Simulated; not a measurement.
# O2LiCr, PBE0: a self-consistent calculation at fixed positions

Program: an electronic-structure code (development build), plane waves with its own PAW datasets. The cell matches entry 1532839 of the Crystallography Open Database, at 1.038 times its volume per atom.

## Input

Lengths are in Å, energies in eV and positions fractional. Keys for the starting density, mixing and convergence are left out.

```yaml
crystal:
  lattice:
    - [2.937486, 0.0, 0.0]
    - [-1.468743, 2.543937, 0.0]
    - [0.0, -1.695955, 4.87087]
  atoms:
    - { symbol: O, position: [0.2416, 0.4832, 0.7248] }
    - { symbol: O, position: [0.7584, 0.5168, 0.2752] }
    - { symbol: Li, position: [0.0, 0.0, 0.0] }
    - { symbol: Cr, position: [0.5, 0.0, 0.5], spin: 3.0 }
kpoints:
  mp_grid: { grid: [4, 5, 2], shift: [0, 0, 0] }
magnetization:
  spin_polarized: true
scf:
  occupations: { method: fermi_dirac }
hamiltonian:
  pseudopotentials: { kind: paw }
  xc: pbe0
basis:
  ecutwfc: 420
```

## Result

The hybrid ran on the mesh above. Its free energy and density were then corrected to a 7×7×4 mesh, by adding the change that a PBE run showed between the two meshes.

- Free energy: -4720.4975 eV per cell, -1180.1244 eV per atom (its zero depends on the PAW datasets)
- Valence electrons: 29
- Spin: collinear
- Total spin moment of the cell: about 3.0 μB

Electrons near each atom are the smooth valence density's integral over a sphere (radii in Å: O 0.95, Li 1.40, Cr 1.40). The spheres may overlap, only waves up to 11 Å⁻¹ are summed, and the values aren't ionic charges. The spin moments are the program's own, from other spheres that don't overlap.

| Atom | Electrons | Spin moment, μB |
|---|---|---|
| O 1 | 5.78 | 0.02 |
| O 2 | 5.78 | 0.02 |
| Li 3 | 3.17 | 0.00 |
| Cr 4 | 13.95 | 2.50 |

Long-wave Fourier components of the smooth valence density, as its integral over the cell times exp(-iG·r), in electrons:

| h k l | d, Å | Re | Im |
|---|---|---|---|
| 0 0 1 | 4.871 | -11.0 | 0.00 |
| 0 1 -1 | 2.506 | -6.04 | 0.00 |
| 1 0 0 | 2.506 | -6.04 | 0.00 |
| 1 -1 0 | 2.506 | -6.04 | 0.00 |
| 0 0 2 | 2.435 | 2.36 | 0.00 |
| 0 1 0 | 2.402 | 1.99 | 0.00 |
| 1 0 -1 | 2.402 | 1.99 | 0.00 |
| 1 -1 1 | 2.402 | 1.99 | 0.00 |
| 0 1 -2 | 2.088 | 14.8 | 0.00 |
| 1 0 1 | 2.088 | 14.8 | 0.00 |
| 1 -1 -1 | 2.088 | 14.8 | 0.00 |
| 0 1 1 | 1.919 | -3.39 | 0.00 |
| 1 0 -2 | 1.919 | -3.39 | 0.00 |
| 1 -1 2 | 1.919 | -3.39 | 0.00 |

This state isn't known to be the ground state. A hybrid can settle in a wrong state on a partly filled d or f shell, so these values are doubtful.
